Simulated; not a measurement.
# Ag2Sb2Mg2, r2SCAN: a self-consistent calculation at fixed positions

Program: an electronic-structure code (development build), plane waves with its own PAW datasets. The cell is a known structure type with other elements put in, at an estimated volume. It was generated, and needn't be a real material.

## Input

Lengths are in Å, energies in eV and positions fractional. Keys for the starting density, mixing and convergence are left out.

```yaml
crystal:
  lattice:
    - [2.219748, 3.844713, 0.0]
    - [-2.219748, 3.844713, 0.0]
    - [0.0, 0.0, 7.954174]
  atoms:
    - { symbol: Ag, position: [0.0, 0.0, 0.0] }
    - { symbol: Ag, position: [0.0, 0.0, 0.5] }
    - { symbol: Sb, position: [0.3333, 0.3334, 0.75] }
    - { symbol: Sb, position: [0.6666, 0.6667, 0.25] }
    - { symbol: Mg, position: [0.3333, 0.3334, 0.25] }
    - { symbol: Mg, position: [0.6666, 0.6667, 0.75] }
kpoints:
  mp_grid: { grid: [5, 5, 3], shift: [0.0, 0.0, 0.0] }
magnetization:
  spin_polarized: false
scf:
  occupations: { method: fermi_dirac }
  lower_state_search: "off"
hamiltonian:
  pseudopotentials: { kind: paw }
  xc: r2scan
basis:
  ecutwfc: 500
```

## Result

- Free energy: -32058.3184 eV per cell, -5343.0531 eV per atom (its zero depends on the PAW datasets)
- Energy extrapolated to zero smearing: -32058.3096 eV per cell
- Valence electrons: 88
- k-points at the start of the run: 18
- Spin: not polarised

Electrons near each atom are the smooth valence density's integral over a sphere (radii in Å: Ag 1.40, Sb 1.40, Mg 1.40). The spheres may overlap, only waves up to 11 Å⁻¹ are summed, and the values aren't ionic charges.

| Atom | Electrons |
|---|---|
| Ag 1 | 17.91 |
| Ag 2 | 17.91 |
| Sb 3 | 13.35 |
| Sb 4 | 13.35 |
| Mg 5 | 9.17 |
| Mg 6 | 9.17 |

Long-wave Fourier components of the smooth valence density, as the integral over the cell of the density times exp(-iG·r), in electrons:

| h k l | d, Å | Re | Im |
|---|---|---|---|
| 0 0 2 | 3.977 | -7.96 | 0.00 |
| 0 1 0 | 3.845 | 10.8 | 0.01 |
| 1 0 0 | 3.845 | 10.8 | -0.01 |
| 1 1 0 | 3.845 | 10.8 | 0.00 |
| 0 1 1 | 3.462 | 4.32 | 0.00 |
| 0 1 -1 | 3.462 | -4.32 | 0.00 |
| 1 0 1 | 3.462 | 4.32 | 0.00 |
| 1 0 -1 | 3.462 | -4.32 | 0.00 |
| 1 1 1 | 3.462 | -4.32 | 0.00 |
| 1 1 -1 | 3.462 | 4.32 | 0.00 |
| 0 1 2 | 2.764 | 38.9 | 0.00 |
| 0 1 -2 | 2.764 | 38.9 | 0.00 |
| 1 0 2 | 2.764 | 38.9 | 0.00 |
| 1 0 -2 | 2.764 | 38.9 | 0.00 |

This state isn't known to be the ground state.
